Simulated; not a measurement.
# Er2, r2SCAN: a self-consistent calculation at fixed positions

Program: an electronic-structure code (development build), plane waves with its own PAW datasets. The system is an isolated atom, molecule or cluster in a periodic box.

## Input

Lengths are in Å, energies in eV and positions fractional. Keys for the starting density, mixing and convergence are left out.

```yaml
crystal:
  lattice:
    - [9.357625, 0.0, 0.0]
    - [0.0, 13.468574, 0.0]
    - [0.0, 0.0, 15.34574]
  atoms:
    - { symbol: Er, position: [0.701682, 0.579461, 0.240985] }
    - { symbol: Er, position: [0.592254, 0.727148, 0.527446] }
kpoints:
  mp_grid: { grid: [1, 1, 1], shift: [0.0, 0.0, 0.0] }
magnetization:
  spin_polarized: false
scf:
  occupations: { method: fermi_dirac, width: 0.0296 }
hamiltonian:
  pseudopotentials: { kind: paw }
  xc: r2scan
basis:
  ecutwfc: 500
```

## Result

- Free energy: -24188.5187 eV per cell, -12094.2594 eV per atom (its zero depends on the PAW datasets)
- Energy extrapolated to zero smearing: -24188.4058 eV per cell
- Valence electrons: 44
- k-points at the start of the run: 1
- Spin: not polarised

Electrons near each atom are the smooth valence density's integral over a sphere (radii in Å: Er 1.40). The spheres may overlap, only waves up to 11 Å⁻¹ are summed, and the values aren't ionic charges.

| Atom | Electrons |
|---|---|
| Er 1 | 19.87 |
| Er 2 | 19.87 |

Long-wave Fourier components of the smooth valence density, as its integral over the cell times exp(-iG·r), in electrons:

| h k l | d, Å | Re | Im |
|---|---|---|---|
| 0 0 1 | 15.346 | -19.9 | -17.8 |
| 0 1 0 | 13.469 | -21.8 | 31.3 |
| 0 1 1 | 10.123 | 8.35 | -2.01 |
| 0 1 -1 | 10.123 | -4.53 | -37.6 |
| 1 0 0 | 9.358 | -23.5 | 31.1 |
| 1 0 1 | 7.989 | 33.8 | -6.70 |
| 1 0 -1 | 7.989 | -1.04 | -13.0 |
| 1 1 0 | 7.685 | -12.4 | -38.0 |
| 1 -1 0 | 7.685 | 27.8 | 1.11 |
| 0 0 2 | 7.673 | -1.05 | -9.06 |
| 1 1 1 | 6.871 | -8.28 | 19.0 |
| 1 1 -1 | 6.871 | 24.3 | 14.1 |
| 1 -1 1 | 6.871 | -28.3 | -27.3 |
| 1 -1 -1 | 6.871 | 4.13 | -3.39 |

This state isn't known to be the ground state.
